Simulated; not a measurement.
# Ge2Tl2Na4, PBE: a self-consistent calculation at fixed positions

Program: an electronic-structure code (development build), plane waves with its own PAW datasets. The cell is a known structure type with other elements put in, then strained and with its atoms displaced. It was generated, and needn't be a real material.

## Input

Lengths are in Å, energies in eV and positions fractional. Keys for the starting density, mixing and convergence are left out.

```yaml
crystal:
  lattice:
    - [5.001767, 4.037833, -0.00376]
    - [5.001315, -4.037273, -0.00081]
    - [0.002734, 0.002187, -5.982707]
  atoms:
    - { symbol: Ge, position: [0.766435, 0.221379, 0.764311] }
    - { symbol: Ge, position: [0.286711, 0.732298, 0.266583] }
    - { symbol: Tl, position: [0.510931, 0.465773, 0.990911] }
    - { symbol: Tl, position: [0.510135, 0.469236, 0.518222] }
    - { symbol: Na, position: [0.301645, 0.01293, 0.752558] }
    - { symbol: Na, position: [0.699955, 0.991527, 0.256337] }
    - { symbol: Na, position: [0.065914, 0.323214, 0.212205] }
    - { symbol: Na, position: [0.944642, 0.673422, 0.698421] }
kpoints:
  mp_grid: { grid: [3, 3, 3], shift: [0.5, 0.5, 0.5] }
magnetization:
  spin_polarized: false
scf:
  occupations: { method: fermi_dirac }
  lower_state_search: "off"
hamiltonian:
  pseudopotentials: { kind: paw }
  xc: pbe
basis:
  ecutwfc: 420
```

## Result

- Free energy: -37422.6872 eV per cell, -4677.8359 eV per atom (its zero depends on the PAW datasets)
- Energy extrapolated to zero smearing: -37422.6331 eV per cell
- Valence electrons: 90
- k-points at the start of the run: 14
- Spin: not polarised

Electrons near each atom are the smooth valence density's integral over a sphere (radii in Å: Ge 1.40, Tl 1.40, Na 1.40). The spheres may overlap, only waves up to 11 Å⁻¹ are summed, and the values aren't ionic charges.

| Atom | Electrons |
|---|---|
| Ge 1 | 12.97 |
| Ge 2 | 12.87 |
| Tl 3 | 11.52 |
| Tl 4 | 11.53 |
| Na 5 | 8.16 |
| Na 6 | 8.18 |
| Na 7 | 8.19 |
| Na 8 | 8.18 |

Long-wave Fourier components of the smooth valence density, as its integral over the cell times exp(-iG·r), in electrons:

| h k l | d, Å | Re | Im |
|---|---|---|---|
| 1 0 0 | 6.284 | -13.7 | 1.23 |
| 0 1 0 | 6.283 | -11.9 | -4.69 |
| 0 0 1 | 5.983 | -0.99 | 1.69 |
| 1 1 0 | 5.002 | 26.6 | 2.66 |
| 1 0 1 | 4.335 | -14.0 | 2.49 |
| 0 1 1 | 4.333 | 11.6 | -4.45 |
| 0 1 -1 | 4.333 | -10.7 | -7.83 |
| 1 0 -1 | 4.330 | 13.5 | -1.85 |
| 1 -1 0 | 4.038 | -9.23 | 2.21 |
| 1 1 1 | 3.839 | 2.26 | -1.05 |
| 1 1 -1 | 3.836 | -1.62 | -4.28 |
| 1 -1 1 | 3.348 | 27.7 | 3.82 |
| 1 -1 -1 | 3.346 | -26.9 | 2.47 |
| 2 0 0 | 3.142 | -5.30 | 3.96 |

This state isn't known to be the ground state.
